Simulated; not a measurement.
# O4Na, a composed functional: a self-consistent calculation at fixed positions

Program: an electronic-structure code (development build), plane waves with its own PAW datasets. The system is an isolated atom, molecule or cluster in a periodic box.

## Input

Lengths are in Å, energies in eV and positions fractional. Keys for the starting density, mixing and convergence are left out.

```yaml
crystal:
  lattice:
    - [13.80349, 0.0, 0.0]
    - [0.0, 13.726375, 0.0]
    - [0.0, 0.0, 10.417411]
  atoms:
    - { symbol: O, position: [0.531998639, 0.657124141, 0.486159486] }
    - { symbol: O, position: [0.340960339, 0.496063203, 0.451786213] }
    - { symbol: O, position: [0.46393924, 0.342875859, 0.466574835] }
    - { symbol: O, position: [0.659039661, 0.506007494, 0.493989931] }
    - { symbol: Na, position: [0.499969755, 0.500809848, 0.548213787] }
kpoints:
  mp_grid: { grid: [1, 1, 1], shift: [0.0, 0.0, 0.0] }
magnetization:
  spin_polarized: false
scf:
  occupations: { method: fermi_dirac, width: 0.0417 }
  lower_state_search: "off"
hamiltonian:
  pseudopotentials: { kind: paw }
  xc: { exchange: r2scan, correlation: pbe }
total_charge: 1
basis:
  ecutwfc: 500
```

## Result

- Free energy: -3727.5715 eV per cell, -745.5143 eV per atom (its zero depends on the PAW datasets)
- Energy extrapolated to zero smearing: -3727.4760 eV per cell
- Valence electrons: 32
- k-points at the start of the run: 1
- Spin: not polarised

Electrons near each atom are the smooth valence density's integral over a sphere (radii in Å: O 0.95, Na 1.40). The spheres may overlap, only waves up to 11 Å⁻¹ are summed, and the values aren't ionic charges.

| Atom | Electrons |
|---|---|
| O 1 | 5.01 |
| O 2 | 4.99 |
| O 3 | 5.00 |
| O 4 | 5.01 |
| Na 5 | 8.29 |

Long-wave Fourier components of the smooth valence density, as its integral over the cell times exp(-iG·r), in electrons:

| h k l | d, Å | Re | Im |
|---|---|---|---|
| 1 0 0 | 13.803 | -25.9 | -0.13 |
| 0 1 0 | 13.726 | -26.3 | 0.13 |
| 0 0 1 | 10.417 | -30.3 | -1.24 |
| 1 1 0 | 9.733 | 18.2 | -0.05 |
| 1 -1 0 | 9.733 | 22.9 | 0.18 |
| 1 0 1 | 8.315 | 23.2 | 0.18 |
| 1 0 -1 | 8.315 | 26.0 | -0.40 |
| 0 1 1 | 8.298 | 24.3 | 0.24 |
| 0 1 -1 | 8.298 | 25.5 | -0.67 |
| 1 1 1 | 7.112 | -15.3 | 1.15 |
| 1 1 -1 | 7.112 | -19.1 | -0.44 |
| 1 -1 1 | 7.112 | -21.0 | 0.06 |
| 1 -1 -1 | 7.112 | -22.4 | -0.14 |
| 2 0 0 | 6.902 | 13.5 | 0.24 |

This state isn't known to be the ground state.
